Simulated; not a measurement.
# CrRb2F6, a composed functional: a self-consistent calculation at fixed positions

Program: an electronic-structure code (development build), plane waves with its own PAW datasets. The cell is a slab in vacuum. It was generated, and needn't be a real material.

## Input

Lengths are in Å, energies in eV and positions fractional. Keys for the starting density, mixing and convergence are left out.

```yaml
crystal:
  lattice:
    - [6.058618, 0.0, 0.0]
    - [3.155334, 5.246965, 0.0]
    - [0.0, 0.0, 17.262569]
  atoms:
    - { symbol: Cr, position: [0.180808, 0.149997, 0.145504] }
    - { symbol: Rb, position: [0.478293, 0.475633, 0.210159] }
    - { symbol: Rb, position: [0.832753, 0.825128, 0.071053] }
    - { symbol: F, position: [0.448568, 0.999205, 0.203935] }
    - { symbol: F, position: [0.304889, 0.28856, 0.08935] }
    - { symbol: F, position: [0.898238, 0.293803, 0.086696] }
    - { symbol: F, position: [0.040615, 0.004127, 0.207671] }
    - { symbol: F, position: [0.045475, 0.407193, 0.206572] }
    - { symbol: F, position: [0.307059, 0.886809, 0.080713] }
kpoints:
  mp_grid: { grid: [4, 4, 1], shift: [0.5, 0.0, 0.0] }
magnetization:
  spin_polarized: false
scf:
  occupations: { method: fermi_dirac }
  lower_state_search: "off"
hamiltonian:
  pseudopotentials: { kind: paw }
  xc: { exchange: { pbe: 0.16, rpbe: 0.84 }, correlation: lyp }
basis:
  ecutwfc: 420
```

## Result

- Free energy: -14800.4401 eV per cell, -1644.4933 eV per atom (its zero depends on the PAW datasets)
- Energy extrapolated to zero smearing: -14800.2514 eV per cell
- Valence electrons: 74
- k-points at the start of the run: 8
- Spin: not polarised

Electrons near each atom are the smooth valence density's integral over a sphere (radii in Å: Cr 1.40, Rb 1.40, F 0.96). The spheres may overlap, only waves up to 11 Å⁻¹ are summed, and the values aren't ionic charges.

| Atom | Electrons |
|---|---|
| Cr 1 | 16.62 |
| Rb 2 | 7.44 |
| Rb 3 | 7.43 |
| F 4 | 6.77 |
| F 5 | 6.79 |
| F 6 | 6.74 |
| F 7 | 6.71 |
| F 8 | 6.77 |
| F 9 | 6.74 |

Long-wave Fourier components of the smooth valence density, as the integral over the cell of the density times exp(-iG·r), in electrons:

| h k l | d, Å | Re | Im |
|---|---|---|---|
| 0 0 1 | 17.263 | 42.0 | -53.9 |
| 0 0 2 | 8.631 | -13.1 | -51.5 |
| 0 0 3 | 5.754 | -29.7 | -12.7 |
| 1 1 0 | 5.301 | -9.94 | -17.4 |
| 0 1 0 | 5.247 | 12.7 | -16.7 |
| 1 0 0 | 5.192 | 8.88 | -19.7 |
| 1 1 1 | 5.068 | -21.1 | -3.58 |
| 1 1 -1 | 5.068 | 6.24 | -16.4 |
| 0 1 1 | 5.020 | -5.21 | -17.2 |
| 0 1 -1 | 5.020 | 22.7 | -0.31 |
| 1 0 1 | 4.972 | -9.80 | -16.0 |
| 1 0 -1 | 4.972 | 22.6 | -4.55 |
| 1 1 2 | 4.517 | -15.6 | 13.7 |
| 1 1 -2 | 4.517 | 13.9 | -4.68 |

This state isn't known to be the ground state. Spin polarisation was switched off, and a magnetic state may lie much lower.
